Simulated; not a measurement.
# O7Be4TeF, PBE: a self-consistent calculation at fixed positions

Program: an electronic-structure code (development build), plane waves with its own PAW datasets. The cell is a crystal's, with a point defect. It was generated, and needn't be a real material.

## Input

Lengths are in Å, energies in eV and positions fractional. Keys for the starting density, mixing and convergence are left out.

```yaml
crystal:
  lattice:
    - [0.128725, 3.936703, 3.83373]
    - [3.882566, 0.057406, 3.905049]
    - [3.777522, 3.902978, 0.16245]
  atoms:
    - { symbol: O, position: [0.770662, 0.794343, 0.704444] }
    - { symbol: O, position: [0.812471, 0.225705, 0.223725] }
    - { symbol: O, position: [0.723828, 0.287256, 0.733718] }
    - { symbol: O, position: [0.281427, 0.696392, 0.756462] }
    - { symbol: O, position: [0.258767, 0.751388, 0.257507] }
    - { symbol: O, position: [0.730162, 0.780207, 0.252407] }
    - { symbol: O, position: [0.26782, 0.262659, 0.738868] }
    - { symbol: Be, position: [0.666854, 0.63299, 0.586857] }
    - { symbol: Be, position: [0.103833, 0.628955, 0.64844] }
    - { symbol: Be, position: [0.670282, 0.588851, 0.137754] }
    - { symbol: Be, position: [0.625162, 0.122194, 0.594107] }
    - { symbol: Te, position: [0.00427, 0.018431, 0.963825] }
    - { symbol: F, position: [0.274569, 0.244932, 0.269979] }
kpoints:
  mp_grid: { grid: [4, 4, 4], shift: [0.5, 0.5, 0.5] }
magnetization:
  spin_polarized: false
scf:
  occupations: { method: fermi_dirac }
  lower_state_search: "off"
hamiltonian:
  pseudopotentials: { kind: paw }
  xc: pbe
basis:
  ecutwfc: 420
```

## Result

- Free energy: -12132.9094 eV per cell, -933.3007 eV per atom (its zero depends on the PAW datasets)
- Energy extrapolated to zero smearing: -12132.8102 eV per cell
- Valence electrons: 73
- k-points at the start of the run: 32
- Spin: not polarised

Electrons near each atom are the smooth valence density's integral over a sphere (radii in Å: O 0.95, Be 1.31, Te 1.40, F 0.96). The spheres may overlap, only waves up to 11 Å⁻¹ are summed, and the values aren't ionic charges.

| Atom | Electrons |
|---|---|
| O 1 | 5.98 |
| O 2 | 6.00 |
| O 3 | 5.77 |
| O 4 | 5.75 |
| O 5 | 5.67 |
| O 6 | 5.91 |
| O 7 | 5.88 |
| Be 8 | 5.00 |
| Be 9 | 4.99 |
| Be 10 | 3.33 |
| Be 11 | 5.08 |
| Te 12 | 15.09 |
| F 13 | 6.50 |

Long-wave Fourier components of the smooth valence density, as its integral over the cell times exp(-iG·r), in electrons:

| h k l | d, Å | Re | Im |
|---|---|---|---|
| 1 1 1 | 4.539 | 9.48 | 0.39 |
| 0 1 0 | 4.451 | 10.4 | -1.42 |
| 1 0 0 | 4.335 | 9.05 | 0.04 |
| 0 0 1 | 4.285 | 7.21 | 2.48 |
| 1 0 1 | 3.890 | 10.1 | 0.14 |
| 1 1 0 | 3.782 | 9.39 | 1.44 |
| 0 1 1 | 3.760 | 9.56 | -3.40 |
| 1 2 1 | 2.753 | 9.29 | -4.62 |
| 2 1 1 | 2.744 | 8.54 | -4.19 |
| 1 1 2 | 2.711 | 8.66 | 0.34 |
| 1 -1 0 | 2.697 | 10.4 | 4.16 |
| 0 1 -1 | 2.680 | 8.15 | -0.40 |
| 1 0 -1 | 2.588 | 8.98 | -0.96 |
| 2 1 2 | 2.365 | 5.45 | 1.62 |

This state isn't known to be the ground state.
